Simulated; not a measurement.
# FeN, a composed functional: a self-consistent calculation at fixed positions

Program: an electronic-structure code (development build), plane waves with its own PAW datasets. The cell is a known structure type with other elements put in, at an estimated volume. It was generated, and needn't be a real material.

## Input

Lengths are in Å, energies in eV and positions fractional. Keys for the starting density, mixing and convergence are left out.

```yaml
crystal:
  lattice:
    - [0.0, 2.132904, 2.132904]
    - [2.132904, 0.0, 2.132904]
    - [2.132904, 2.132904, 0.0]
  atoms:
    - { symbol: Fe, position: [0.0, 0.0, 0.0], spin: 4.0 }
    - { symbol: "N", position: [0.5, 0.5, 0.5] }
kpoints:
  mp_grid: { grid: [7, 7, 7], shift: [0, 0, 0] }
magnetization:
  spin_polarized: true
scf:
  occupations: { method: fermi_dirac, width: 0.064 }
hamiltonian:
  pseudopotentials: { kind: paw }
  xc: { preset: r2scan0, exx: 0.279 }
basis:
  ecutwfc: 500
```

## Result

- Free energy: -4868.3373 eV per cell, -2434.1687 eV per atom (its zero depends on the PAW datasets)
- Energy extrapolated to zero smearing: -4868.3363 eV per cell
- Valence electrons: 21
- k-points at the start of the run: 20
- Spin: collinear
- Total spin moment of the cell: about 5.0 μB

Electrons near each atom are the smooth valence density's integral over a sphere (radii in Å: Fe 1.40, N 1.02). The spheres may overlap, only waves up to 11 Å⁻¹ are summed, and the values aren't ionic charges. The spin moments are the program's own, from other spheres that don't overlap.

| Atom | Electrons | Spin moment, μB |
|---|---|---|
| Fe 1 | 15.53 | 4.09 |
| N 2 | 5.03 | 0.66 |

Long-wave Fourier components of the smooth valence density, as its integral over the cell times exp(-iG·r), in electrons:

| h k l | d, Å | Re | Im |
|---|---|---|---|
| 0 0 1 | 2.463 | 6.98 | 0.00 |
| 0 1 0 | 2.463 | 6.98 | 0.00 |
| 1 0 0 | 2.463 | 6.98 | 0.00 |
| 1 1 1 | 2.463 | 6.98 | 0.00 |
| 0 1 1 | 2.133 | 11.2 | 0.00 |
| 1 0 1 | 2.133 | 11.2 | 0.00 |
| 1 1 0 | 2.133 | 11.2 | 0.00 |
| 0 1 -1 | 1.508 | 7.03 | 0.00 |
| 1 0 -1 | 1.508 | 7.03 | 0.00 |
| 1 1 2 | 1.508 | 7.03 | 0.00 |
| 1 2 1 | 1.508 | 7.03 | 0.00 |
| 1 -1 0 | 1.508 | 7.03 | 0.00 |
| 2 1 1 | 1.508 | 7.03 | 0.00 |
| 0 1 2 | 1.286 | 4.08 | 0.00 |

This state isn't known to be the ground state. A hybrid can settle in a wrong state on a partly filled d or f shell, so these values are doubtful.
